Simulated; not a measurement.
# PtF6Al, a composed functional: a self-consistent calculation at fixed positions

Program: an electronic-structure code (development build), plane waves with its own PAW datasets. The cell is a known structure type with other elements put in, then strained and with its atoms displaced. It was generated, and needn't be a real material.

## Input

Lengths are in Å, energies in eV and positions fractional. Keys for the starting density, mixing and convergence are left out.

```yaml
crystal:
  lattice:
    - [5.001394, 0.073835, 0.021883]
    - [-2.436754, 4.299935, -0.012698]
    - [-2.458808, 1.406794, 4.638337]
  atoms:
    - { symbol: Pt, position: [0.031652, 0.03696, 0.966834] }
    - { symbol: F, position: [0.244685, 0.10349, 0.767226] }
    - { symbol: F, position: [0.906462, 0.374735, 0.787551] }
    - { symbol: F, position: [0.661672, 0.73421, 0.795052] }
    - { symbol: F, position: [0.754669, 0.877945, 0.205938] }
    - { symbol: F, position: [0.092564, 0.65218, 0.217014] }
    - { symbol: F, position: [0.360812, 0.248317, 0.175102] }
    - { symbol: Al, position: [0.521555, 0.502817, 0.507428] }
kpoints:
  mp_grid: { grid: [4, 4, 4], shift: [0.0, 0.0, 0.0] }
magnetization:
  spin_polarized: false
scf:
  occupations: { method: cold, width: 0.0527 }
  lower_state_search: "off"
hamiltonian:
  pseudopotentials: { kind: paw }
  xc: { exchange: r2scan, correlation: pbe }
basis:
  ecutwfc: 500
```

## Result

- Free energy: -17927.7240 eV per cell, -2240.9655 eV per atom (its zero depends on the PAW datasets)
- Energy extrapolated to zero smearing: -17927.7246 eV per cell
- Valence electrons: 63
- k-points at the start of the run: 36
- Spin: not polarised

Electrons near each atom are the smooth valence density's integral over a sphere (radii in Å: Pt 1.40, F 0.96, Al 1.40). The spheres may overlap, only waves up to 11 Å⁻¹ are summed, and the values aren't ionic charges.

| Atom | Electrons |
|---|---|
| Pt 1 | 19.57 |
| F 2 | 7.03 |
| F 3 | 6.92 |
| F 4 | 6.83 |
| F 5 | 6.79 |
| F 6 | 6.82 |
| F 7 | 7.00 |
| Al 8 | 1.90 |

Long-wave Fourier components of the smooth valence density, as its integral over the cell times exp(-iG·r), in electrons:

| h k l | d, Å | Re | Im |
|---|---|---|---|
| 0 0 1 | 4.650 | 22.4 | 3.46 |
| 1 0 0 | 4.194 | 15.6 | -1.89 |
| 0 1 0 | 4.141 | 12.8 | -1.75 |
| 1 -1 -1 | 4.080 | 15.4 | -3.29 |
| 1 0 -1 | 3.702 | 15.4 | -4.86 |
| 0 1 1 | 3.680 | 18.3 | -1.39 |
| 1 -1 0 | 3.659 | 19.5 | -2.33 |
| 1 0 1 | 2.740 | 6.35 | 0.77 |
| 0 1 -1 | 2.719 | 4.06 | -3.73 |
| 1 -1 -2 | 2.692 | 7.81 | 0.36 |
| 1 1 0 | 2.535 | -6.71 | -3.96 |
| 2 -1 -1 | 2.500 | -4.51 | -2.64 |
| 1 -2 -1 | 2.471 | -3.82 | 0.49 |
| 1 0 -2 | 2.347 | 6.97 | -6.66 |

This state isn't known to be the ground state.
